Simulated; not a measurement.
# GeS, a composed functional: a self-consistent calculation at fixed positions

Program: an electronic-structure code (development build), plane waves with its own PAW datasets. The cell is a known structure type with other elements put in, at an estimated volume, with no exact symmetry. It was generated, and needn't be a real material.

## Input

Lengths are in Å, energies in eV and positions fractional. Keys for the starting density, mixing and convergence are left out.

```yaml
crystal:
  lattice:
    - [-0.03654449, 2.69748769, 2.51393389]
    - [2.78821929, -0.11146592, 2.58885532]
    - [2.73717165, 2.72136149, -0.06041828]
  atoms:
    - { symbol: Ge, position: [0.965383, 0.047037, 0.011335] }
    - { symbol: S, position: [0.479702, 0.480327, 0.4804] }
kpoints:
  mp_grid: { grid: [6, 6, 6], shift: [0.0, 0.0, 0.0] }
magnetization:
  spin_polarized: false
scf:
  occupations: { method: methfessel_paxton, width: 0.0876 }
  lower_state_search: "off"
hamiltonian:
  pseudopotentials: { kind: paw }
  xc: { exchange: { pbe: 0.88, rpbe: 0.12 }, correlation: lyp }
basis:
  ecutwfc: 420
```

## Result

- Free energy: -5199.5971 eV per cell, -2599.7986 eV per atom (its zero depends on the PAW datasets)
- Energy extrapolated to zero smearing: -5199.5971 eV per cell
- Valence electrons: 20
- k-points at the start of the run: 112
- Spin: not polarised

Electrons near each atom are the smooth valence density's integral over a sphere (radii in Å: Ge 1.40, S 1.32). The spheres may overlap, only waves up to 11 Å⁻¹ are summed, and the values aren't ionic charges.

| Atom | Electrons |
|---|---|
| Ge 1 | 12.66 |
| S 2 | 5.35 |

Long-wave Fourier components of the smooth valence density, as its integral over the cell times exp(-iG·r), in electrons:

| h k l | d, Å | Re | Im |
|---|---|---|---|
| 0 1 0 | 3.214 | 6.60 | -3.25 |
| 0 0 1 | 3.139 | 6.99 | -1.05 |
| 1 0 0 | 3.093 | 6.77 | 1.76 |
| 1 1 1 | 3.043 | 7.07 | -2.40 |
| 0 1 1 | 2.780 | 10.9 | -2.68 |
| 1 0 1 | 2.761 | 11.3 | 1.91 |
| 1 1 0 | 2.579 | 10.6 | -0.15 |
| 1 -1 0 | 1.991 | 7.16 | 3.56 |
| 0 1 -1 | 1.934 | 7.62 | -1.56 |
| 1 1 2 | 1.929 | 7.53 | -1.22 |
| 1 2 1 | 1.895 | 6.82 | -2.69 |
| 1 0 -1 | 1.887 | 7.26 | 1.98 |
| 2 1 1 | 1.839 | 7.23 | 0.72 |
| 1 -1 1 | 1.695 | 5.51 | 2.75 |

This state isn't known to be the ground state.
